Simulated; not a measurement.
# Ge2Cd2Mg4, r2SCAN: a self-consistent calculation at fixed positions

Program: an electronic-structure code (development build), plane waves with its own PAW datasets. The cell is a known structure type with other elements put in, at an estimated volume. It was generated, and needn't be a real material.

## Input

Lengths are in Å, energies in eV and positions fractional. Keys for the starting density, mixing and convergence are left out.

```yaml
crystal:
  lattice:
    - [0.0, 5.623128, 0.0]
    - [5.623128, 0.0, 0.0]
    - [2.811564, 2.811564, -5.274745]
  atoms:
    - { symbol: Ge, position: [0.5, 0.5, 0.0] }
    - { symbol: Ge, position: [0.25, 0.75, 0.5] }
    - { symbol: Cd, position: [0.0, 0.0, 0.0] }
    - { symbol: Cd, position: [0.75, 0.25, 0.5] }
    - { symbol: Mg, position: [0.375, 0.4089, 0.75] }
    - { symbol: Mg, position: [0.5911, 0.125, 0.25] }
    - { symbol: Mg, position: [0.875, 0.8411, 0.75] }
    - { symbol: Mg, position: [0.1589, 0.625, 0.25] }
kpoints:
  mp_grid: { grid: [4, 4, 4], shift: [0.0, 0.0, 0.0] }
magnetization:
  spin_polarized: false
scf:
  occupations: { method: fermi_dirac }
  lower_state_search: "off"
hamiltonian:
  pseudopotentials: { kind: paw }
  xc: r2scan
basis:
  ecutwfc: 500
```

## Result

- Free energy: -32839.4653 eV per cell, -4104.9332 eV per atom (its zero depends on the PAW datasets)
- Energy extrapolated to zero smearing: -32839.4148 eV per cell
- Valence electrons: 108
- k-points at the start of the run: 13
- Spin: not polarised

Electrons near each atom are the smooth valence density's integral over a sphere (radii in Å: Ge 1.40, Cd 1.40, Mg 1.40). The spheres may overlap, only waves up to 11 Å⁻¹ are summed, and the values aren't ionic charges.

| Atom | Electrons |
|---|---|
| Ge 1 | 13.33 |
| Ge 2 | 13.33 |
| Cd 3 | 18.94 |
| Cd 4 | 18.94 |
| Mg 5 | 9.44 |
| Mg 6 | 9.44 |
| Mg 7 | 9.44 |
| Mg 8 | 9.44 |

Long-wave Fourier components of the smooth valence density, as its integral over the cell times exp(-iG·r), in electrons:

| h k l | d, Å | Re | Im |
|---|---|---|---|
| 0 1 0 | 4.962 | 2.30 | -2.30 |
| 0 1 1 | 4.962 | 2.30 | 2.30 |
| 1 0 0 | 4.962 | 2.30 | 2.30 |
| 1 0 1 | 4.962 | 2.30 | -2.30 |
| 1 1 0 | 3.175 | 48.0 | 28.3 |
| 1 1 2 | 3.175 | 48.0 | -28.3 |
| 1 -1 1 | 3.175 | 48.0 | 28.3 |
| 1 -1 -1 | 3.175 | 48.0 | -28.3 |
| 0 1 2 | 2.982 | 5.75 | -5.75 |
| 0 1 -1 | 2.982 | 5.75 | 5.75 |
| 1 0 2 | 2.982 | 5.75 | 5.75 |
| 1 0 -1 | 2.982 | 5.75 | -5.75 |
| 0 2 1 | 2.812 | 18.1 | 0.00 |
| 2 0 1 | 2.812 | 18.1 | 0.00 |

This state isn't known to be the ground state.
